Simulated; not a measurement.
# Mo6S8Sn, PBE: a self-consistent calculation at fixed positions

Program: an electronic-structure code (development build), plane waves with its own PAW datasets. The cell is a slab in vacuum. It was generated, and needn't be a real material.

## Input

Lengths are in Å, energies in eV and positions fractional. Keys for the starting density, mixing and convergence are left out.

```yaml
crystal:
  lattice:
    - [6.319975, 0.0, 0.0]
    - [0.327087, -6.628028, 0.0]
    - [0.0, 0.0, 19.16593]
  atoms:
    - { symbol: Mo, position: [0.263824, 0.415913, 0.246076] }
    - { symbol: Mo, position: [0.445359, 0.554128, 0.140104] }
    - { symbol: Mo, position: [0.59184, 0.21213, 0.206517] }
    - { symbol: Mo, position: [0.815324, 0.55925, 0.211132] }
    - { symbol: Mo, position: [0.65492, 0.417621, 0.322267] }
    - { symbol: Mo, position: [0.47517, 0.749294, 0.258566] }
    - { symbol: S, position: [0.749057, 0.374744, 0.105775] }
    - { symbol: S, position: [0.426872, 0.122629, 0.316381] }
    - { symbol: S, position: [0.156688, 0.744444, 0.190735] }
    - { symbol: S, position: [0.236795, 0.629923, 0.01083] }
    - { symbol: S, position: [0.641048, 0.867771, 0.148777] }
    - { symbol: S, position: [0.922043, 0.241077, 0.27068] }
    - { symbol: Sn, position: [0.013339, 0.003537, 0.061648] }
    - { symbol: S, position: [0.254516, 0.231425, 0.146524] }
    - { symbol: S, position: [0.815845, 0.733227, 0.317518] }
kpoints:
  mp_grid: { grid: [3, 3, 1], shift: [0.0, 0.0, 0.0] }
magnetization:
  spin_polarized: false
scf:
  occupations: { method: fermi_dirac }
  lower_state_search: "off"
hamiltonian:
  pseudopotentials: { kind: paw }
  xc: pbe
basis:
  ecutwfc: 420
```

## Result

- Free energy: -42980.7020 eV per cell, -2865.3801 eV per atom (its zero depends on the PAW datasets)
- Energy extrapolated to zero smearing: -42980.5309 eV per cell
- Valence electrons: 146
- k-points at the start of the run: 5
- Spin: not polarised

Electrons near each atom are the smooth valence density's integral over a sphere (radii in Å: Mo 1.40, S 1.32, Sn 1.40). The spheres may overlap, only waves up to 11 Å⁻¹ are summed, and the values aren't ionic charges.

| Atom | Electrons |
|---|---|
| Mo 1 | 13.08 |
| Mo 2 | 13.04 |
| Mo 3 | 13.06 |
| Mo 4 | 13.10 |
| Mo 5 | 13.00 |
| Mo 6 | 12.92 |
| S 7 | 5.55 |
| S 8 | 5.42 |
| S 9 | 5.57 |
| S 10 | 4.99 |
| S 11 | 5.44 |
| S 12 | 5.64 |
| Sn 13 | 11.90 |
| S 14 | 5.56 |
| S 15 | 5.52 |

Long-wave Fourier components of the smooth valence density, as the integral over the cell of the density times exp(-iG·r), in electrons:

| h k l | d, Å | Re | Im |
|---|---|---|---|
| 0 0 1 | 19.166 | 36.3 | -118 |
| 0 0 2 | 9.583 | -63.1 | -34.6 |
| 0 1 0 | 6.628 | -29.0 | -3.10 |
| 0 0 3 | 6.389 | -9.37 | 27.8 |
| 1 0 0 | 6.312 | -22.6 | 8.00 |
| 0 1 1 | 6.264 | -4.61 | 32.3 |
| 0 1 -1 | 6.264 | 5.92 | -24.5 |
| 1 0 1 | 5.995 | 16.4 | 17.8 |
| 1 0 -1 | 5.995 | -5.55 | -33.9 |
| 0 1 2 | 5.451 | 28.1 | 7.46 |
| 0 1 -2 | 5.451 | 24.3 | 4.46 |
| 1 0 2 | 5.271 | 21.2 | -11.4 |
| 1 0 -2 | 5.271 | 33.2 | -11.2 |
| 0 0 4 | 4.792 | 16.4 | -4.94 |

This state isn't known to be the ground state.
